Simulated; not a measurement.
# Br, PBE: a self-consistent calculation at fixed positions

Program: an electronic-structure code (development build), plane waves with its own PAW datasets. The system is an isolated atom, molecule or cluster in a periodic box.

## Input

Lengths are in Å, energies in eV and positions fractional. Keys for the starting density, mixing and convergence are left out.

```yaml
crystal:
  lattice:
    - [6.848668, 0.0, 0.0]
    - [0.0, 7.986475, 0.0]
    - [0.0, 0.0, 7.070868]
  atoms:
    - { symbol: Br, position: [0.031301, 0.19923, 0.033147] }
kpoints:
  mp_grid: { grid: [1, 1, 1], shift: [0.0, 0.0, 0.0] }
magnetization:
  spin_polarized: false
scf:
  occupations: { method: fermi_dirac }
  lower_state_search: "off"
hamiltonian:
  pseudopotentials: { kind: paw }
  xc: pbe
basis:
  ecutwfc: 420
```

## Result

- Free energy: -2781.8057 eV per cell, -2781.8057 eV per atom (its zero depends on the PAW datasets)
- Energy extrapolated to zero smearing: -2781.6705 eV per cell
- Valence electrons: 7
- k-points at the start of the run: 1
- Spin: not polarised

Electrons near each atom are the smooth valence density's integral over a sphere (radii in Å: Br 1.40). The spheres may overlap, only waves up to 11 Å⁻¹ are summed, and the values aren't ionic charges.

| Atom | Electrons |
|---|---|
| Br 1 | 5.71 |

Long-wave Fourier components of the smooth valence density, as its integral over the cell times exp(-iG·r), in electrons:

| h k l | d, Å | Re | Im |
|---|---|---|---|
| 0 1 0 | 7.987 | 1.92 | -5.82 |
| 0 0 1 | 7.071 | 5.78 | -1.22 |
| 1 0 0 | 6.849 | 5.73 | -1.14 |
| 0 1 1 | 5.294 | 0.57 | -5.15 |
| 0 1 -1 | 5.294 | 2.61 | -4.48 |
| 1 1 0 | 5.199 | 0.62 | -5.09 |
| 1 -1 0 | 5.199 | 2.53 | 4.46 |
| 1 0 1 | 4.919 | 4.55 | -1.95 |
| 1 0 -1 | 4.919 | 4.94 | 0.06 |
| 1 1 1 | 4.189 | -0.37 | -4.32 |
| 1 1 -1 | 4.189 | 1.41 | -4.11 |
| 1 -1 1 | 4.189 | 2.88 | 3.25 |
| 1 -1 -1 | 4.189 | 1.31 | 4.14 |
| 0 2 0 | 3.993 | -3.32 | -2.46 |

This state isn't known to be the ground state.
